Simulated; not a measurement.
# PdF6Ca, BLYP: a self-consistent calculation at fixed positions

Program: an electronic-structure code (development build), plane waves with its own PAW datasets. The cell is a crystal's, with a point defect. It was generated, and needn't be a real material.

## Input

Lengths are in Å, energies in eV and positions fractional. Keys for the starting density, mixing and convergence are left out.

```yaml
crystal:
  lattice:
    - [5.112118, -0.008993, -0.081175]
    - [-2.563847, 4.383235, 0.067486]
    - [-2.634976, 1.493279, 4.94814]
  atoms:
    - { symbol: Pd, position: [0.98728, 0.989162, 0.986757] }
    - { symbol: F, position: [0.231045, 0.088052, 0.795233] }
    - { symbol: F, position: [0.893578, 0.368418, 0.797948] }
    - { symbol: F, position: [0.63429, 0.740318, 0.797811] }
    - { symbol: F, position: [0.759011, 0.911261, 0.209729] }
    - { symbol: F, position: [0.092194, 0.642397, 0.207087] }
    - { symbol: F, position: [0.361336, 0.26306, 0.209835] }
    - { symbol: Ca, position: [0.497946, 0.50239, 0.500314] }
kpoints:
  mp_grid: { grid: [4, 4, 4], shift: [0.5, 0.0, 0.0] }
magnetization:
  spin_polarized: false
scf:
  occupations: { method: fermi_dirac }
  lower_state_search: "off"
hamiltonian:
  pseudopotentials: { kind: paw }
  xc: blyp
basis:
  ecutwfc: 420
```

## Result

- Free energy: -13676.1126 eV per cell, -1709.5141 eV per atom (its zero depends on the PAW datasets)
- Energy extrapolated to zero smearing: -13676.1126 eV per cell
- Valence electrons: 70
- k-points at the start of the run: 32
- Spin: not polarised

Electrons near each atom are the smooth valence density's integral over a sphere (radii in Å: Pd 1.40, F 0.96, Ca 1.40). The spheres may overlap, only waves up to 11 Å⁻¹ are summed, and the values aren't ionic charges.

| Atom | Electrons |
|---|---|
| Pd 1 | 18.78 |
| F 2 | 6.79 |
| F 3 | 6.74 |
| F 4 | 6.79 |
| F 5 | 6.72 |
| F 6 | 6.78 |
| F 7 | 6.70 |
| Ca 8 | 8.69 |

Long-wave Fourier components of the smooth valence density, as its integral over the cell times exp(-iG·r), in electrons:

| h k l | d, Å | Re | Im |
|---|---|---|---|
| 0 0 1 | 4.896 | 17.6 | 0.97 |
| 1 -1 -1 | 4.272 | 8.37 | -1.04 |
| 1 0 0 | 4.197 | 9.69 | 1.39 |
| 0 1 0 | 4.182 | 8.23 | 1.30 |
| 1 0 -1 | 3.815 | 24.5 | 0.32 |
| 0 1 1 | 3.781 | 23.1 | 1.78 |
| 1 -1 0 | 3.733 | 24.6 | -0.15 |
| 1 -1 -2 | 2.872 | 12.4 | -1.28 |
| 0 1 -1 | 2.797 | 13.3 | 0.02 |
| 1 0 1 | 2.793 | 13.1 | 1.97 |
| 2 -1 -1 | 2.555 | -0.23 | -1.22 |
| 1 -2 -1 | 2.538 | 0.00 | -2.50 |
| 1 1 0 | 2.531 | 2.35 | 1.24 |
| 1 0 -2 | 2.469 | 4.71 | -0.97 |

This state isn't known to be the ground state.
